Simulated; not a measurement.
# Co2B2Y, a composed functional: a self-consistent calculation at fixed positions

Program: an electronic-structure code (development build), plane waves with its own PAW datasets. The cell matches entry 1511008 of the Crystallography Open Database, at 1.027 times its volume per atom.

## Input

Lengths are in Å, energies in eV and positions fractional. Keys for the starting density, mixing and convergence are left out.

```yaml
crystal:
  lattice:
    - [-1.79758213, 1.79758213, 4.70711233]
    - [1.79758213, -1.79758213, 4.70711233]
    - [1.79758213, 1.79758213, -4.70711233]
  atoms:
    - { symbol: Co, position: [0.75, 0.25, 0.5] }
    - { symbol: Co, position: [0.25, 0.75, 0.5] }
    - { symbol: B, position: [0.378, 0.378, 0.0] }
    - { symbol: B, position: [0.622, 0.622, 0.0] }
    - { symbol: "Y", position: [0.0, 0.0, 0.0] }
kpoints:
  mp_grid: { grid: [5, 5, 7], shift: [0.0, 0.0, 0.0] }
magnetization:
  spin_polarized: false
scf:
  occupations: { method: tetrahedron }
  lower_state_search: "off"
hamiltonian:
  pseudopotentials: { kind: paw }
  xc:
    exchange: { pbe: { weight: 1.0, kappa: 0.521, mu: 0.1635 } }
    correlation: pbe
basis:
  ecutwfc: 420
```

## Result

- Free energy: -14321.5094 eV per cell, -2864.3019 eV per atom (its zero depends on the PAW datasets)
- Valence electrons: 51
- k-points at the start of the run: 54
- Spin: not polarised

Electrons near each atom are the smooth valence density's integral over a sphere (radii in Å: Co 1.39, B 1.15, Y 1.40). The spheres may overlap, only waves up to 11 Å⁻¹ are summed, and the values aren't ionic charges.

| Atom | Electrons |
|---|---|
| Co 1 | 17.13 |
| Co 2 | 17.13 |
| B 3 | 2.76 |
| B 4 | 2.76 |
| Y 5 | 8.96 |

Long-wave Fourier components of the smooth valence density, as its integral over the cell times exp(-iG·r), in electrons:

| h k l | d, Å | Re | Im |
|---|---|---|---|
| 1 1 -1 | 4.707 | -21.9 | 0.00 |
| 1 0 -1 | 3.359 | 3.66 | 0.00 |
| 0 1 0 | 3.359 | 3.66 | 0.00 |
| 0 1 -1 | 3.359 | 3.66 | 0.00 |
| 1 0 0 | 3.359 | 3.66 | 0.00 |
| 1 -1 0 | 2.542 | -16.6 | 0.00 |
| 0 0 1 | 2.542 | -16.6 | 0.00 |
| 1 2 -2 | 2.364 | 4.91 | 0.00 |
| 1 2 -1 | 2.364 | 4.91 | 0.00 |
| 2 1 -2 | 2.364 | 4.91 | 0.00 |
| 2 1 -1 | 2.364 | 4.91 | 0.00 |
| 2 2 -2 | 2.354 | 23.7 | 0.00 |
| 0 2 -1 | 2.237 | 24.4 | 0.00 |
| 1 1 -2 | 2.237 | 24.4 | 0.00 |

This state isn't known to be the ground state.
